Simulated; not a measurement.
# Sr2Cl4O8, PBE: a self-consistent calculation at fixed positions

Program: an electronic-structure code (development build), plane waves with its own PAW datasets. The cell is disordered. It was generated, and needn't be a real material.

## Input

Lengths are in Å, energies in eV and positions fractional. Keys for the starting density, mixing and convergence are left out.

```yaml
crystal:
  lattice:
    - [6.165154, 0.858916, -0.823913]
    - [-1.40213, 5.750365, -1.281736]
    - [-0.221358, 1.144045, 6.357939]
  atoms:
    - { symbol: Sr, position: [0.404923, 0.708917, 0.043652] }
    - { symbol: Sr, position: [0.636516, 0.231053, 0.367345] }
    - { symbol: Cl, position: [0.014067, 0.587962, 0.301298] }
    - { symbol: Cl, position: [0.156394, 0.241635, 0.11619] }
    - { symbol: Cl, position: [0.334545, 0.544844, 0.57178] }
    - { symbol: Cl, position: [0.119826, 0.042845, 0.757963] }
    - { symbol: O, position: [0.859523, 0.395908, 0.790176] }
    - { symbol: O, position: [0.757068, 0.933163, 0.706379] }
    - { symbol: O, position: [0.109146, 0.239402, 0.460617] }
    - { symbol: O, position: [0.917404, 0.92268, 0.192017] }
    - { symbol: O, position: [0.535319, 0.263615, 0.841992] }
    - { symbol: O, position: [0.213946, 0.945915, 0.37214] }
    - { symbol: O, position: [0.809692, 0.132578, 0.970862] }
    - { symbol: O, position: [0.852361, 0.716742, 0.926986] }
kpoints:
  mp_grid: { grid: [3, 3, 3], shift: [0.0, 0.0, 0.0] }
magnetization:
  spin_polarized: false
scf:
  occupations: { method: fermi_dirac }
  lower_state_search: "off"
hamiltonian:
  pseudopotentials: { kind: paw }
  xc: pbe
basis:
  ecutwfc: 420
```

## Result

- Free energy: -15918.1476 eV per cell, -1137.0105 eV per atom (its zero depends on the PAW datasets)
- Energy extrapolated to zero smearing: -15917.9141 eV per cell
- Valence electrons: 96
- k-points at the start of the run: 14
- Spin: not polarised

Electrons near each atom are the smooth valence density's integral over a sphere (radii in Å: Sr 1.40, Cl 1.28, O 0.95). The spheres may overlap, only waves up to 11 Å⁻¹ are summed, and the values aren't ionic charges.

| Atom | Electrons |
|---|---|
| Sr 1 | 7.87 |
| Sr 2 | 7.89 |
| Cl 3 | 6.07 |
| Cl 4 | 6.08 |
| Cl 5 | 6.09 |
| Cl 6 | 5.96 |
| O 7 | 5.18 |
| O 8 | 5.21 |
| O 9 | 5.26 |
| O 10 | 5.26 |
| O 11 | 5.21 |
| O 12 | 5.27 |
| O 13 | 5.20 |
| O 14 | 5.16 |

Long-wave Fourier components of the smooth valence density, as its integral over the cell times exp(-iG·r), in electrons:

| h k l | d, Å | Re | Im |
|---|---|---|---|
| 0 0 1 | 6.396 | 5.79 | -0.43 |
| 1 0 0 | 6.201 | 13.1 | 1.42 |
| 0 1 0 | 6.036 | 7.51 | -9.35 |
| 1 0 -1 | 4.804 | 10.2 | 15.1 |
| 1 -1 0 | 4.497 | 3.75 | 3.00 |
| 0 1 -1 | 4.486 | -1.02 | 6.77 |
| 0 1 1 | 4.300 | 4.49 | 4.29 |
| 1 1 0 | 4.172 | 9.24 | 4.10 |
| 1 0 1 | 4.168 | -9.52 | 5.38 |
| 1 -1 -1 | 3.808 | 4.09 | -0.21 |
| 1 1 -1 | 3.712 | 0.24 | -0.28 |
| 1 -1 1 | 3.562 | 0.35 | 4.69 |
| 1 1 1 | 3.311 | 1.08 | -0.10 |
| 0 0 2 | 3.198 | -2.40 | 10.8 |

This state isn't known to be the ground state.
